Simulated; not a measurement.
# Ba2Si2, a composed functional: a self-consistent calculation at fixed positions

Program: an electronic-structure code (development build), plane waves with its own PAW datasets. The cell is a known structure type with other elements put in, at an estimated volume. It was generated, and needn't be a real material.

## Input

Lengths are in Å, energies in eV and positions fractional. Keys for the starting density, mixing and convergence are left out.

```yaml
crystal:
  lattice:
    - [4.997328, 0.0, 0.0]
    - [2.498664, -5.900543, 0.0]
    - [0.0, 0.0, -4.248272]
  atoms:
    - { symbol: Ba, position: [0.14, 0.72, 0.75] }
    - { symbol: Ba, position: [0.86, 0.28, 0.25] }
    - { symbol: Si, position: [0.436, 0.128, 0.75] }
    - { symbol: Si, position: [0.564, 0.872, 0.25] }
kpoints:
  mp_grid: { grid: [3, 2, 3], shift: [0, 0, 0] }
magnetization:
  spin_polarized: false
scf:
  occupations: { method: fermi_dirac }
hamiltonian:
  pseudopotentials: { kind: paw }
  xc: { exchange: pbe, correlation: pbe, exx: { coeff: 0.177 } }
basis:
  ecutwfc: 420
```

## Result

The hybrid ran on the mesh above. Its free energy and density were then corrected to a 4×3×4 mesh, by adding the change that a PBE run showed between the two meshes.

- Free energy: -13178.7083 eV per cell, -3294.6771 eV per atom (its zero depends on the PAW datasets)
- Valence electrons: 28
- k-points at the start of the run: 8
- Spin: not polarised

Electrons near each atom are the smooth valence density's integral over a sphere (radii in Å: Ba 1.40, Si 1.40). The spheres may overlap, only waves up to 11 Å⁻¹ are summed, and the values aren't ionic charges.

| Atom | Electrons |
|---|---|
| Ba 1 | 7.40 |
| Ba 2 | 7.40 |
| Si 3 | 3.16 |
| Si 4 | 3.16 |

Long-wave Fourier components of the smooth valence density, as its integral over the cell times exp(-iG·r), in electrons:

| h k l | d, Å | Re | Im |
|---|---|---|---|
| 0 1 0 | 5.901 | 1.54 | 0.00 |
| 1 0 0 | 4.602 | 3.26 | 0.00 |
| 1 1 0 | 4.602 | 3.26 | 0.00 |
| 0 1 1 | 3.448 | -5.95 | 0.00 |
| 0 1 -1 | 3.448 | 5.95 | 0.00 |
| 1 0 1 | 3.122 | 6.70 | 0.00 |
| 1 0 -1 | 3.122 | -6.70 | 0.00 |
| 1 1 1 | 3.122 | -6.70 | 0.00 |
| 1 1 -1 | 3.122 | 6.70 | 0.00 |
| 1 2 0 | 3.091 | -7.06 | 0.00 |
| 1 -1 0 | 3.091 | -7.07 | 0.00 |
| 0 2 0 | 2.950 | -6.53 | 0.00 |
| 1 2 1 | 2.499 | -2.94 | 0.00 |
| 1 2 -1 | 2.499 | 2.94 | 0.00 |

This state isn't known to be the ground state.
